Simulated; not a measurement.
# Ge2Au2Mn2, PBE: a self-consistent calculation at fixed positions

Program: an electronic-structure code (development build), plane waves with its own PAW datasets. The cell is a known structure type with other elements put in, then strained and with its atoms displaced. It was generated, and needn't be a real material.

## Input

Lengths are in Å, energies in eV and positions fractional. Keys for the starting density, mixing and convergence are left out.

```yaml
crystal:
  lattice:
    - [3.975312, 0.007173, -0.037655]
    - [0.007173, 3.940604, 0.002824]
    - [-0.063961, 0.004796, 6.836353]
  atoms:
    - { symbol: Ge, position: [0.998611, 0.495431, 0.731192] }
    - { symbol: Ge, position: [0.523784, 0.034082, 0.2792] }
    - { symbol: Au, position: [0.007864, 0.500134, 0.153191] }
    - { symbol: Au, position: [0.510912, 0.999299, 0.831433] }
    - { symbol: Mn, position: [0.000672, 0.981094, 0.007331] }
    - { symbol: Mn, position: [0.524039, 0.491863, 0.00923] }
kpoints:
  mp_grid: { grid: [5, 5, 3], shift: [0.0, 0.5, 0.5] }
magnetization:
  spin_polarized: false
scf:
  occupations: { method: fermi_dirac }
  lower_state_search: "off"
hamiltonian:
  pseudopotentials: { kind: paw }
  xc: pbe
basis:
  ecutwfc: 420
```

## Result

- Free energy: -42678.8797 eV per cell, -7113.1466 eV per atom (its zero depends on the PAW datasets)
- Energy extrapolated to zero smearing: -42678.7947 eV per cell
- Valence electrons: 96
- k-points at the start of the run: 38
- Spin: not polarised

Electrons near each atom are the smooth valence density's integral over a sphere (radii in Å: Ge 1.40, Au 1.40, Mn 1.40). The spheres may overlap, only waves up to 11 Å⁻¹ are summed, and the values aren't ionic charges.

| Atom | Electrons |
|---|---|
| Ge 1 | 12.77 |
| Ge 2 | 12.77 |
| Au 3 | 18.64 |
| Au 4 | 18.33 |
| Mn 5 | 15.81 |
| Mn 6 | 15.81 |

Long-wave Fourier components of the smooth valence density, as its integral over the cell times exp(-iG·r), in electrons:

| h k l | d, Å | Re | Im |
|---|---|---|---|
| 0 0 1 | 6.835 | 41.9 | -0.43 |
| 1 0 0 | 3.975 | 0.24 | 3.79 |
| 0 1 0 | 3.941 | -0.28 | -1.76 |
| 1 0 -1 | 3.465 | 1.62 | 2.93 |
| 0 0 2 | 3.418 | -8.43 | -2.12 |
| 0 1 1 | 3.416 | -3.60 | 3.06 |
| 0 1 -1 | 3.412 | 0.15 | -0.61 |
| 1 0 1 | 3.408 | 2.04 | 0.05 |
| 1 1 0 | 2.804 | -19.8 | 4.36 |
| 1 -1 0 | 2.793 | -20.5 | -2.34 |
| 1 0 -2 | 2.616 | 2.83 | 23.2 |
| 1 1 -1 | 2.605 | 7.39 | 2.39 |
| 1 -1 -1 | 2.599 | 11.7 | -0.77 |
| 0 1 2 | 2.584 | -0.67 | 26.0 |

This state isn't known to be the ground state.
